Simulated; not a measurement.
# BiS2, PBE: a self-consistent calculation at fixed positions

Program: an electronic-structure code (development build), plane waves with its own PAW datasets. The cell is a crystal's, with a point defect. It was generated, and needn't be a real material.

## Input

Lengths are in Å, energies in eV and positions fractional. Keys for the starting density, mixing and convergence are left out.

```yaml
crystal:
  lattice:
    - [2.010546, 3.482319, 1.5e-05]
    - [-2.010525, 3.482307, 2.6e-05]
    - [-2.6e-05, -2.3215, 7.142959]
  atoms:
    - { symbol: Bi, position: [0.02, 0.855723, 0.981755] }
    - { symbol: S, position: [0.15832, 0.282162, 0.767444] }
    - { symbol: S, position: [0.696698, 0.638142, 0.184599] }
kpoints:
  mp_grid: { grid: [5, 5, 3], shift: [0.0, 0.0, 0.5] }
magnetization:
  spin_polarized: false
scf:
  occupations: { method: fermi_dirac }
  lower_state_search: "off"
hamiltonian:
  pseudopotentials: { kind: paw }
  xc: pbe
basis:
  ecutwfc: 420
```

## Result

- Free energy: -14200.1626 eV per cell, -4733.3875 eV per atom (its zero depends on the PAW datasets)
- Energy extrapolated to zero smearing: -14200.1200 eV per cell
- Valence electrons: 27
- k-points at the start of the run: 38
- Spin: not polarised

Electrons near each atom are the smooth valence density's integral over a sphere (radii in Å: Bi 1.40, S 1.32). The spheres may overlap, only waves up to 11 Å⁻¹ are summed, and the values aren't ionic charges.

| Atom | Electrons |
|---|---|
| Bi 1 | 12.80 |
| S 2 | 5.29 |
| S 3 | 5.19 |

Long-wave Fourier components of the smooth valence density, as its integral over the cell times exp(-iG·r), in electrons:

| h k l | d, Å | Re | Im |
|---|---|---|---|
| 0 0 1 | 7.143 | 15.5 | 1.91 |
| 0 0 2 | 3.571 | 3.54 | 0.42 |
| 1 0 0 | 3.437 | 9.47 | -0.70 |
| 0 1 0 | 3.437 | 2.72 | 6.20 |
| 1 1 -1 | 3.437 | 7.40 | 5.73 |
| 1 0 -1 | 3.312 | 3.00 | -3.75 |
| 1 1 0 | 3.312 | 1.73 | 2.33 |
| 0 1 -1 | 3.312 | 0.04 | 5.56 |
| 0 1 1 | 2.920 | 7.50 | 7.81 |
| 1 0 1 | 2.920 | 11.7 | 2.74 |
| 1 1 -2 | 2.920 | 11.0 | 5.92 |
| 1 1 1 | 2.703 | 2.75 | 3.54 |
| 1 0 -2 | 2.703 | 3.95 | -2.82 |
| 0 1 -2 | 2.703 | 5.07 | 4.38 |

This state isn't known to be the ground state.
